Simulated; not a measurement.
# LaPd2Si2, a composed functional: a self-consistent calculation at fixed positions

Program: an electronic-structure code (development build), plane waves with its own PAW datasets. The cell matches entry 1538949 of the Crystallography Open Database, at 0.970 times its volume per atom.

## Input

Lengths are in Å, energies in eV and positions fractional. Keys for the starting density, mixing and convergence are left out.

```yaml
crystal:
  lattice:
    - [0.0, 4.242769, 0.0]
    - [4.242769, 0.0, 0.0]
    - [2.121384, 2.121384, -4.892152]
  atoms:
    - { symbol: La, position: [0.0, 0.0, 0.0] }
    - { symbol: Pd, position: [0.75, 0.25, 0.5], spin: 1.0 }
    - { symbol: Pd, position: [0.25, 0.75, 0.5], spin: -1.0 }
    - { symbol: Si, position: [0.375, 0.375, 0.25] }
    - { symbol: Si, position: [0.625, 0.625, 0.75] }
kpoints:
  mp_grid: { grid: [3, 3, 2], shift: [0, 0, 0] }
magnetization:
  spin_polarized: true
scf:
  occupations: { method: fermi_dirac, width: 0.0514 }
hamiltonian:
  pseudopotentials: { kind: paw }
  xc:
    exchange: pbe
    correlation: pbe
    exx: { coeff: 0.304, omega: 0.184 }
basis:
  ecutwfc: 420
```

## Result

The hybrid ran on the mesh above. Its free energy and density were then corrected to a 5×5×4 mesh, by adding the change that a PBE run showed between the two meshes.

- Free energy: -21485.2356 eV per cell, -4297.0471 eV per atom (its zero depends on the PAW datasets)
- Valence electrons: 55
- k-points at the start of the run: 8
- Spin: collinear
- Total spin moment of the cell: about 0.1 μB

Electrons near each atom are the smooth valence density's integral over a sphere (radii in Å: La 1.40, Pd 1.40, Si 1.40). The spheres may overlap, only waves up to 11 Å⁻¹ are summed, and the values aren't ionic charges. The spin moments are the program's own, from other spheres that don't overlap.

| Atom | Electrons | Spin moment, μB |
|---|---|---|
| La 1 | 8.19 | 0.02 |
| Pd 2 | 17.65 | 0.01 |
| Pd 3 | 17.65 | 0.01 |
| Si 4 | 3.65 | 0.01 |
| Si 5 | 3.65 | 0.01 |

Long-wave Fourier components of the smooth valence density, as its integral over the cell times exp(-iG·r), in electrons:

| h k l | d, Å | Re | Im |
|---|---|---|---|
| 0 0 1 | 4.892 | -23.1 | 0.00 |
| 0 1 0 | 3.893 | 3.07 | 0.00 |
| 0 1 1 | 3.893 | 3.07 | 0.00 |
| 1 0 0 | 3.893 | 3.07 | 0.00 |
| 1 0 1 | 3.893 | 3.07 | 0.00 |
| 1 1 1 | 3.000 | -17.4 | 0.00 |
| 1 -1 0 | 3.000 | -17.4 | 0.00 |
| 0 1 2 | 2.586 | 3.77 | 0.00 |
| 0 1 -1 | 2.586 | 3.77 | 0.00 |
| 1 0 -1 | 2.586 | 3.77 | 0.00 |
| 1 0 2 | 2.586 | 3.77 | 0.00 |
| 1 1 0 | 2.558 | 23.1 | 0.00 |
| 1 1 2 | 2.558 | 23.1 | 0.00 |
| 1 -1 1 | 2.558 | 23.0 | 0.00 |

This state isn't known to be the ground state.
